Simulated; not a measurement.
# BaP2Zn2, PBE0 with spin-orbit coupling: a self-consistent calculation at fixed positions

Program: an electronic-structure code (development build), plane waves with its own PAW datasets. The cell is strained, with displaced atoms. It was generated, and needn't be a real material.

## Input

Lengths are in Å, energies in eV and positions fractional. Keys for the starting density, mixing and convergence are left out.

```yaml
crystal:
  lattice:
    - [-0.035642, 4.041243, -0.04334]
    - [3.986105, -0.035642, 0.050624]
    - [1.891921, 2.074125, -6.860444]
  atoms:
    - { symbol: Ba, position: [0.961429, 0.104897, 0.020043] }
    - { symbol: P, position: [0.321318, 0.383905, 0.287698] }
    - { symbol: P, position: [0.590323, 0.673202, 0.727319] }
    - { symbol: Zn, position: [0.744976, 0.29245, 0.542409] }
    - { symbol: Zn, position: [0.288516, 0.706478, 0.545358] }
kpoints:
  mp_grid: { grid: [3, 3, 2], shift: [0, 0, 0] }
magnetization:
  noncollinear: true
  spin_orbit: true
scf:
  occupations: { method: cold, width: 0.0512 }
hamiltonian:
  pseudopotentials: { kind: paw_fr }
  xc: pbe0
basis:
  ecutwfc: 420
```

## Result

The hybrid ran on the mesh above. Its free energy and density were then corrected to a 5×5×3 mesh, by adding the change that a PBE run showed between the two meshes.

- Free energy: -14103.7626 eV per cell, -2820.7525 eV per atom (its zero depends on the PAW datasets)
- Valence electrons: 44
- k-points at the start of the run: 10
- Spin: spinor wavefunctions, with every site's spin moment under 0.01 μB

Electrons near each atom are the smooth valence density's integral over a sphere (radii in Å: Ba 1.40, P 1.39, Zn 1.40). The spheres may overlap, only waves up to 11 Å⁻¹ are summed, and the values aren't ionic charges.

| Atom | Electrons |
|---|---|
| Ba 1 | 7.34 |
| P 2 | 4.47 |
| P 3 | 4.91 |
| Zn 4 | 11.43 |
| Zn 5 | 11.56 |

Long-wave Fourier components of the smooth valence density, as its integral over the cell times exp(-iG·r), in electrons:

| h k l | d, Å | Re | Im |
|---|---|---|---|
| 0 0 1 | 6.861 | -15.1 | 5.01 |
| 1 0 1 | 3.898 | 4.12 | -1.29 |
| 1 0 0 | 3.854 | -1.45 | 0.41 |
| 0 1 0 | 3.852 | -4.62 | -2.44 |
| 0 1 1 | 3.802 | 4.51 | -3.95 |
| 0 0 2 | 3.431 | 14.9 | -10.1 |
| 1 0 2 | 3.060 | 4.81 | 2.26 |
| 0 1 -1 | 3.042 | 10.8 | -0.88 |
| 1 0 -1 | 2.997 | 8.23 | 2.58 |
| 0 1 2 | 2.969 | 1.44 | -1.30 |
| 1 -1 0 | 2.862 | -10.1 | 5.57 |
| 1 1 1 | 2.813 | -9.31 | 4.63 |
| 1 -1 1 | 2.672 | 14.7 | -3.72 |
| 1 -1 -1 | 2.612 | 15.3 | 4.38 |

This state isn't known to be the ground state.
